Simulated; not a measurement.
# Cs4Rh4Mn2, PBE with spin-orbit coupling: a self-consistent calculation at fixed positions

Program: an electronic-structure code (development build), plane waves with its own PAW datasets. The cell is a known structure type with other elements put in, then strained and with its atoms displaced. It was generated, and needn't be a real material.

## Input

Lengths are in Å, energies in eV and positions fractional. Keys for the starting density, mixing and convergence are left out.

```yaml
crystal:
  lattice:
    - [-0.120143, 0.042898, 6.675386]
    - [7.450133, 0.010084, -0.13401]
    - [3.794761, 6.981152, -3.359036]
  atoms:
    - { symbol: Cs, position: [0.164869, 0.173902, 0.291414] }
    - { symbol: Cs, position: [0.842148, 0.832934, 0.694464] }
    - { symbol: Cs, position: [0.354696, 0.468301, 0.703609] }
    - { symbol: Cs, position: [0.649777, 0.542031, 0.289163] }
    - { symbol: Rh, position: [0.925676, 0.270905, 0.799121] }
    - { symbol: Rh, position: [0.101847, 0.714975, 0.199866] }
    - { symbol: Rh, position: [0.603738, 0.089127, 0.222573] }
    - { symbol: Rh, position: [0.403688, 0.921141, 0.800697] }
    - { symbol: Mn, position: [0.261743, 0.977372, 0.021079] }
    - { symbol: Mn, position: [0.745866, 0.983991, 1.5e-05] }
kpoints:
  mp_grid: { grid: [3, 3, 3], shift: [0.0, 0.0, 0.5] }
magnetization:
  noncollinear: true
  spin_orbit: true
scf:
  occupations: { method: fermi_dirac }
hamiltonian:
  pseudopotentials: { kind: paw_fr }
  xc: pbe
basis:
  ecutwfc: 420
```

## Result

- Free energy: -56106.6264 eV per cell, -5610.6626 eV per atom (its zero depends on the PAW datasets)
- Energy extrapolated to zero smearing: -56106.2966 eV per cell
- Valence electrons: 134
- k-points at the start of the run: 14
- Spin: spinor wavefunctions, with every site's spin moment under 0.01 μB

Electrons near each atom are the smooth valence density's integral over a sphere (radii in Å: Cs 1.40, Rh 1.40, Mn 1.40). The spheres may overlap, only waves up to 11 Å⁻¹ are summed, and the values aren't ionic charges.

| Atom | Electrons |
|---|---|
| Cs 1 | 6.69 |
| Cs 2 | 6.69 |
| Cs 3 | 6.68 |
| Cs 4 | 6.69 |
| Rh 5 | 15.97 |
| Rh 6 | 16.05 |
| Rh 7 | 15.97 |
| Rh 8 | 16.03 |
| Mn 9 | 14.25 |
| Mn 10 | 14.17 |

Long-wave Fourier components of the smooth valence density, as its integral over the cell times exp(-iG·r), in electrons:

| h k l | d, Å | Re | Im |
|---|---|---|---|
| 0 0 1 | 6.997 | 36.9 | -2.65 |
| 0 1 1 | 6.582 | 39.2 | 3.30 |
| 0 1 0 | 6.565 | 41.8 | 2.50 |
| 1 0 0 | 6.053 | -1.16 | -1.63 |
| 1 0 -1 | 5.992 | 0.73 | -3.50 |
| 1 -1 -1 | 5.060 | 5.28 | -2.59 |
| 1 1 0 | 4.882 | -2.75 | 0.20 |
| 1 -1 0 | 4.116 | -28.3 | 2.48 |
| 1 -1 -2 | 4.085 | 31.5 | 0.77 |
| 1 1 1 | 4.026 | 28.4 | -3.51 |
| 1 1 -1 | 3.982 | -28.4 | -0.70 |
| 0 1 2 | 3.959 | 24.0 | 5.50 |
| 0 1 -1 | 3.948 | 22.1 | 3.72 |
| 1 0 1 | 3.847 | 0.36 | -0.27 |

A later search on this cell and these settings reached a state 229 meV per atom lower, so the state above isn't the ground state.
